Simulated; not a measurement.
# NiF6PtAu5K, LDA +U: a self-consistent calculation at fixed positions

Program: an electronic-structure code (development build), plane waves with its own PAW datasets. The cell is a stack of two films. It was generated, and needn't be a real material.

## Input

Lengths are in Å, energies in eV and positions fractional. Keys for the starting density, mixing and convergence are left out.

```yaml
crystal:
  lattice:
    - [5.434403, 0.004514, 0.02234]
    - [2.72111, 4.676128, -0.0013]
    - [0.040783, -0.026287, 9.977649]
  atoms:
    - { symbol: Ni, position: [0.543839, 0.962889, 0.036621] }
    - { symbol: F, position: [0.507384, 0.625599, 0.15102] }
    - { symbol: F, position: [0.909765, 0.880882, 0.157863] }
    - { symbol: F, position: [0.276887, 0.273932, 0.143905] }
    - { symbol: F, position: [0.948956, 0.536812, 0.354391] }
    - { symbol: F, position: [0.530025, 0.304985, 0.34251] }
    - { symbol: F, position: [0.166434, 0.914894, 0.368604] }
    - { symbol: Pt, position: [0.243428, 0.570837, 0.267723] }
    - { symbol: Au, position: [0.941649, 0.083916, 0.800239] }
    - { symbol: Au, position: [0.938895, 0.56398, 0.798527] }
    - { symbol: Au, position: [0.396624, 0.09208, 0.799638] }
    - { symbol: Au, position: [0.764781, 0.89195, 0.538558] }
    - { symbol: Au, position: [0.091415, 0.229708, 0.548873] }
    - { symbol: K, position: [0.405281, 0.584616, 0.533656] }
kpoints:
  mp_grid: { grid: [4, 4, 2], shift: [0.5, 0.0, 0.5] }
magnetization:
  spin_polarized: true
scf:
  occupations: { method: cold, width: 0.027 }
hamiltonian:
  pseudopotentials: { kind: paw }
  xc: lda
  hubbard: { projectors: atomic, sites: [{ species: Ni, l: d, u_eff: 4.39 }] }
basis:
  ecutwfc: 420
```

## Result

- Free energy: -88589.5834 eV per cell, -6327.8274 eV per atom (its zero depends on the PAW datasets)
- Energy extrapolated to zero smearing: -88589.5835 eV per cell
- Valence electrons: 182
- k-points at the start of the run: 16
- Spin: collinear
- Total spin moment of the cell: about 1.7 μB

Electrons near each atom are the smooth valence density's integral over a sphere (radii in Å: Ni 1.38, F 0.96, Pt 1.40, Au 1.40, K 1.40). The spheres may overlap, only waves up to 11 Å⁻¹ are summed, and the values aren't ionic charges. The spin moments are the program's own, from other spheres that don't overlap.

| Atom | Electrons | Spin moment, μB |
|---|---|---|
| Ni 1 | 17.18 | 1.36 |
| F 2 | 6.65 | 0.01 |
| F 3 | 6.64 | 0.02 |
| F 4 | 6.70 | 0.03 |
| F 5 | 6.69 | 0.01 |
| F 6 | 6.94 | 0.00 |
| F 7 | 6.68 | 0.01 |
| Pt 8 | 18.18 | 0.01 |
| Au 9 | 17.86 | 0.01 |
| Au 10 | 17.86 | 0.02 |
| Au 11 | 17.96 | 0.03 |
| Au 12 | 17.66 | 0.02 |
| Au 13 | 17.72 | 0.01 |
| K 14 | 8.06 | 0.00 |

Eigenvalues of the Hubbard occupation matrices (spin up; spin down):

- Ni 1 3d: 0.99 1.00 1.00 1.00 1.00; 0.07 0.50 0.99 0.99 1.00

Long-wave Fourier components of the smooth valence density, as its integral over the cell times exp(-iG·r), in electrons:

| h k l | d, Å | Re | Im |
|---|---|---|---|
| 0 0 1 | 9.977 | -11.9 | 9.45 |
| 0 0 2 | 4.989 | -16.0 | 4.42 |
| 1 1 0 | 4.702 | -31.7 | 14.9 |
| 1 0 0 | 4.695 | 11.6 | -9.47 |
| 0 1 0 | 4.674 | 19.0 | -1.32 |
| 1 0 1 | 4.264 | -38.8 | 23.3 |
| 1 1 1 | 4.260 | 6.84 | -20.5 |
| 1 1 -1 | 4.246 | -35.1 | 20.2 |
| 0 1 -1 | 4.241 | -5.58 | -22.0 |
| 1 0 -1 | 4.232 | -3.45 | -17.2 |
| 0 1 1 | 4.224 | 30.6 | 27.5 |
| 1 0 2 | 3.436 | -13.7 | 29.6 |
| 1 1 2 | 3.429 | -13.4 | -3.58 |
| 0 1 -2 | 3.420 | 16.4 | 11.7 |

This state isn't known to be the ground state.
